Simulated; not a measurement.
# Rh2P2S6, LDA with spin-orbit coupling: a self-consistent calculation at fixed positions

Program: an electronic-structure code (development build), plane waves with its own PAW datasets. The cell is a known structure type with other elements put in, then strained and with its atoms displaced. It was generated, and needn't be a real material.

## Input

Lengths are in Å, energies in eV and positions fractional. Keys for the starting density, mixing and convergence are left out.

```yaml
crystal:
  lattice:
    - [5.669183, 3.584407, -0.015047]
    - [5.676277, -3.595659, -0.03321]
    - [3.897325, -0.0176, -5.434609]
  atoms:
    - { symbol: Rh, position: [0.226671, 0.766301, 0.007571] }
    - { symbol: Rh, position: [0.78147, 0.240611, 0.007284] }
    - { symbol: P, position: [0.147354, 0.201349, 0.418953] }
    - { symbol: P, position: [0.822954, 0.835895, 0.559345] }
    - { symbol: S, position: [0.790425, 0.193837, 0.481358] }
    - { symbol: S, position: [0.175612, 0.803643, 0.504399] }
    - { symbol: S, position: [0.207625, 0.220729, 0.673409] }
    - { symbol: S, position: [0.826451, 0.82156, 0.304438] }
    - { symbol: S, position: [0.313871, 0.310941, 0.048967] }
    - { symbol: S, position: [0.66347, 0.618283, 0.991142] }
kpoints:
  mp_grid: { grid: [3, 3, 4], shift: [0.5, 0.0, 0.0] }
magnetization:
  noncollinear: true
  spin_orbit: true
scf:
  occupations: { method: methfessel_paxton, width: 0.1044 }
hamiltonian:
  pseudopotentials: { kind: paw_fr }
  xc: lda
total_charge: 1
basis:
  ecutwfc: 420
```

## Result

- Free energy: -19231.2970 eV per cell, -1923.1297 eV per atom (its zero depends on the PAW datasets)
- Energy extrapolated to zero smearing: -19231.2957 eV per cell
- Valence electrons: 79
- k-points at the start of the run: 19
- Spin: spinor wavefunctions, with every site's spin moment under 0.01 μB

Electrons near each atom are the smooth valence density's integral over a sphere (radii in Å: Rh 1.40, P 1.39, S 1.32). The spheres may overlap, only waves up to 11 Å⁻¹ are summed, and the values aren't ionic charges.

| Atom | Electrons |
|---|---|
| Rh 1 | 15.78 |
| Rh 2 | 15.95 |
| P 3 | 5.09 |
| P 4 | 5.64 |
| S 5 | 5.30 |
| S 6 | 5.22 |
| S 7 | 5.28 |
| S 8 | 5.83 |
| S 9 | 5.22 |
| S 10 | 5.12 |

Long-wave Fourier components of the smooth valence density, as its integral over the cell times exp(-iG·r), in electrons:

| h k l | d, Å | Re | Im |
|---|---|---|---|
| 1 0 0 | 5.662 | 11.2 | -0.09 |
| 0 1 0 | 5.655 | 6.12 | -1.86 |
| 0 0 1 | 5.418 | 18.8 | -3.62 |
| 1 1 1 | 5.397 | 26.0 | -5.97 |
| 0 1 1 | 4.907 | -5.80 | -1.21 |
| 1 0 1 | 4.881 | -2.14 | -1.57 |
| 1 1 0 | 4.596 | 22.2 | 0.16 |
| 1 -1 0 | 3.590 | -11.1 | -0.28 |
| 1 0 -1 | 3.361 | -6.53 | 0.56 |
| 0 1 -1 | 3.349 | -7.92 | 0.44 |
| 1 2 1 | 3.348 | 5.75 | 1.75 |
| 1 1 2 | 3.344 | 29.1 | -1.91 |
| 2 1 1 | 3.343 | 13.1 | 0.81 |
| 1 -1 -1 | 3.000 | -17.4 | -1.06 |

This state isn't known to be the ground state.
